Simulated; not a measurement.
# Al2O2Cl2, a composed functional: a self-consistent calculation at fixed positions

Program: an electronic-structure code (development build), plane waves with its own PAW datasets. The cell is strained, with displaced atoms. It was generated, and needn't be a real material.

## Input

Lengths are in Å, energies in eV and positions fractional. Keys for the starting density, mixing and convergence are left out.

```yaml
crystal:
  lattice:
    - [3.581382, 0.050389, 0.025905]
    - [0.050249, 3.617157, -0.078917]
    - [0.054887, -0.167672, 8.121048]
  atoms:
    - { symbol: Al, position: [0.992431, 0.493746, 0.072191] }
    - { symbol: Al, position: [0.501688, 0.990671, 0.930166] }
    - { symbol: O, position: [0.0006, 0.994792, 0.934442] }
    - { symbol: O, position: [0.488145, 0.485518, 0.068702] }
    - { symbol: Cl, position: [0.994587, 0.014375, 0.290164] }
    - { symbol: Cl, position: [0.508839, 0.516336, 0.705571] }
kpoints:
  mp_grid: { grid: [5, 5, 3], shift: [0.5, 0.5, 0.0] }
magnetization:
  spin_polarized: false
scf:
  occupations: { method: methfessel_paxton, width: 0.0717 }
  lower_state_search: "off"
hamiltonian:
  pseudopotentials: { kind: paw }
  xc: { exchange: r2scan, correlation: pbe }
basis:
  ecutwfc: 500
```

## Result

- Free energy: -4393.9577 eV per cell, -732.3263 eV per atom (its zero depends on the PAW datasets)
- Energy extrapolated to zero smearing: -4393.9577 eV per cell
- Valence electrons: 32
- k-points at the start of the run: 38
- Spin: not polarised

Electrons near each atom are the smooth valence density's integral over a sphere (radii in Å: Al 1.40, O 0.95, Cl 1.28). The spheres may overlap, only waves up to 11 Å⁻¹ are summed, and the values aren't ionic charges.

| Atom | Electrons |
|---|---|
| Al 1 | 3.13 |
| Al 2 | 3.12 |
| O 3 | 5.91 |
| O 4 | 5.91 |
| Cl 5 | 6.25 |
| Cl 6 | 6.24 |

Long-wave Fourier components of the smooth valence density, as its integral over the cell times exp(-iG·r), in electrons:

| h k l | d, Å | Re | Im |
|---|---|---|---|
| 0 0 1 | 8.115 | 11.1 | -0.17 |
| 0 0 2 | 4.057 | -0.36 | -0.39 |
| 0 1 0 | 3.614 | 0.03 | -0.21 |
| 1 0 0 | 3.580 | 0.02 | 0.03 |
| 0 1 -1 | 3.355 | 1.22 | 3.14 |
| 1 0 1 | 3.294 | -0.07 | -4.59 |
| 1 0 -1 | 3.258 | 0.36 | 3.68 |
| 0 1 1 | 3.250 | -0.87 | -3.55 |
| 0 1 -2 | 2.758 | 0.21 | -10.0 |
| 0 0 3 | 2.705 | 6.78 | 0.08 |
| 1 0 2 | 2.704 | -0.15 | 8.31 |
| 1 0 -2 | 2.665 | 0.24 | -9.07 |
| 0 1 2 | 2.643 | -0.09 | 9.07 |
| 1 1 0 | 2.580 | 13.4 | 0.18 |

This state isn't known to be the ground state.
